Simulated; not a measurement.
# Cr2F6, r2SCAN: a self-consistent calculation at fixed positions

Program: an electronic-structure code (development build), plane waves with its own PAW datasets. The cell matches entry 2102652 of the Crystallography Open Database, at 1.007 times its volume per atom.

## Input

Lengths are in Å, energies in eV and positions fractional. Keys for the starting density, mixing and convergence are left out.

```yaml
crystal:
  lattice:
    - [2.49909711, 1.44285357, 4.41523696]
    - [-2.49909711, 1.44285357, 4.41523696]
    - [0.0, -2.88570713, 4.41523696]
  atoms:
    - { symbol: Cr, position: [0.0, 0.0, 0.0], spin: 3.0 }
    - { symbol: Cr, position: [0.5, 0.5, 0.5], spin: -3.0 }
    - { symbol: F, position: [0.8653, 0.6347, 0.25] }
    - { symbol: F, position: [0.25, 0.8653, 0.6347] }
    - { symbol: F, position: [0.6347, 0.25, 0.8653] }
    - { symbol: F, position: [0.1347, 0.3653, 0.75] }
    - { symbol: F, position: [0.75, 0.1347, 0.3653] }
    - { symbol: F, position: [0.3653, 0.75, 0.1347] }
kpoints:
  mp_grid: { grid: [5, 5, 5], shift: [0.5, 0.5, 0.5] }
magnetization:
  spin_polarized: true
scf:
  occupations: { method: fermi_dirac }
hamiltonian:
  pseudopotentials: { kind: paw }
  xc: r2scan
basis:
  ecutwfc: 500
```

## Result

- Free energy: -11631.3994 eV per cell, -1453.9249 eV per atom (its zero depends on the PAW datasets)
- Energy extrapolated to zero smearing: -11631.3994 eV per cell
- Valence electrons: 70
- k-points at the start of the run: 23
- Spin: collinear
- Total spin moment of the cell: about 0.0 μB

Electrons near each atom are the smooth valence density's integral over a sphere (radii in Å: Cr 1.40, F 0.96). The spheres may overlap, only waves up to 11 Å⁻¹ are summed, and the values aren't ionic charges. The spin moments are the program's own, from other spheres that don't overlap.

| Atom | Electrons | Spin moment, μB |
|---|---|---|
| Cr 1 | 14.21 | 2.37 |
| Cr 2 | 14.21 | -2.37 |
| F 3 | 6.79 | 0.00 |
| F 4 | 6.79 | 0.00 |
| F 5 | 6.79 | 0.00 |
| F 6 | 6.79 | 0.00 |
| F 7 | 6.79 | 0.00 |
| F 8 | 6.79 | 0.00 |

Long-wave Fourier components of the smooth valence density, as its integral over the cell times exp(-iG·r), in electrons:

| h k l | d, Å | Re | Im |
|---|---|---|---|
| 0 1 1 | 3.623 | 26.1 | 0.00 |
| 1 1 0 | 3.623 | 26.1 | 0.00 |
| 1 0 1 | 3.623 | 26.1 | 0.00 |
| 1 2 1 | 2.630 | 11.7 | 0.00 |
| 1 1 2 | 2.630 | 11.7 | 0.00 |
| 2 1 1 | 2.630 | 11.7 | 0.00 |
| 0 1 -1 | 2.499 | 2.77 | 0.00 |
| 1 0 -1 | 2.499 | 2.77 | 0.00 |
| 1 -1 0 | 2.499 | 2.77 | 0.00 |
| 2 2 2 | 2.208 | -11.9 | 0.00 |
| 0 1 2 | 2.175 | 20.2 | 0.00 |
| 0 2 1 | 2.175 | -20.2 | 0.00 |
| 1 0 2 | 2.175 | -20.2 | 0.00 |
| 1 2 0 | 2.175 | 20.2 | 0.00 |

This state isn't known to be the ground state.
